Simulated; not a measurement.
# SbNaF6, r2SCAN50: a self-consistent calculation at fixed positions

Program: an electronic-structure code (development build), plane waves with its own PAW datasets. The cell is strained, with displaced atoms. It was generated, and needn't be a real material.

## Input

Lengths are in Å, energies in eV and positions fractional. Keys for the starting density, mixing and convergence are left out.

```yaml
crystal:
  lattice:
    - [0.073617, 4.257005, 4.252936]
    - [4.285493, 0.036549, 4.290004]
    - [4.264718, 4.273298, 0.057324]
  atoms:
    - { symbol: Sb, position: [0.009301, 0.997912, 0.990974] }
    - { symbol: Na, position: [0.507086, 0.497648, 0.498172] }
    - { symbol: F, position: [0.803702, 0.213963, 0.219496] }
    - { symbol: F, position: [0.219215, 0.787106, 0.233568] }
    - { symbol: F, position: [0.215436, 0.783808, 0.773333] }
    - { symbol: F, position: [0.768023, 0.216761, 0.797783] }
    - { symbol: F, position: [0.20909, 0.230762, 0.791443] }
    - { symbol: F, position: [0.753625, 0.784046, 0.240097] }
kpoints:
  mp_grid: { grid: [2, 2, 2], shift: [0, 0, 0] }
magnetization:
  spin_polarized: false
scf:
  occupations: { method: fermi_dirac }
hamiltonian:
  pseudopotentials: { kind: paw }
  xc: r2scan50
basis:
  ecutwfc: 500
```

## Result

The hybrid ran on the mesh above. Its free energy and density were then corrected to a 4×4×4 mesh, by adding the change that an r2SCAN run showed between the two meshes.

- Free energy: -12844.5298 eV per cell, -1605.5662 eV per atom (its zero depends on the PAW datasets)
- Valence electrons: 66
- k-points at the start of the run: 8
- Spin: not polarised

Electrons near each atom are the smooth valence density's integral over a sphere (radii in Å: Sb 1.40, Na 1.40, F 0.96). The spheres may overlap, only waves up to 11 Å⁻¹ are summed, and the values aren't ionic charges.

| Atom | Electrons |
|---|---|
| Sb 1 | 14.33 |
| Na 2 | 8.24 |
| F 3 | 6.83 |
| F 4 | 6.80 |
| F 5 | 6.84 |
| F 6 | 6.84 |
| F 7 | 6.84 |
| F 8 | 6.78 |

Long-wave Fourier components of the smooth valence density, as its integral over the cell times exp(-iG·r), in electrons:

| h k l | d, Å | Re | Im |
|---|---|---|---|
| 1 1 1 | 4.963 | 8.73 | 0.01 |
| 0 1 0 | 4.907 | 11.5 | -0.08 |
| 0 0 1 | 4.875 | 10.5 | 0.02 |
| 1 0 0 | 4.850 | 10.9 | -0.16 |
| 1 0 1 | 4.247 | 31.3 | 0.19 |
| 1 1 0 | 4.242 | 31.1 | -1.87 |
| 0 1 1 | 4.237 | 31.3 | -2.68 |
| 1 2 1 | 3.032 | 5.28 | 0.31 |
| 1 1 2 | 3.018 | 5.27 | 0.99 |
| 2 1 1 | 3.008 | 4.89 | -2.44 |
| 0 1 -1 | 2.994 | 5.77 | -1.96 |
| 1 -1 0 | 2.981 | 6.14 | 0.91 |
| 1 0 -1 | 2.965 | 5.83 | -1.29 |
| 1 2 2 | 2.582 | -0.82 | 0.10 |

This state isn't known to be the ground state.
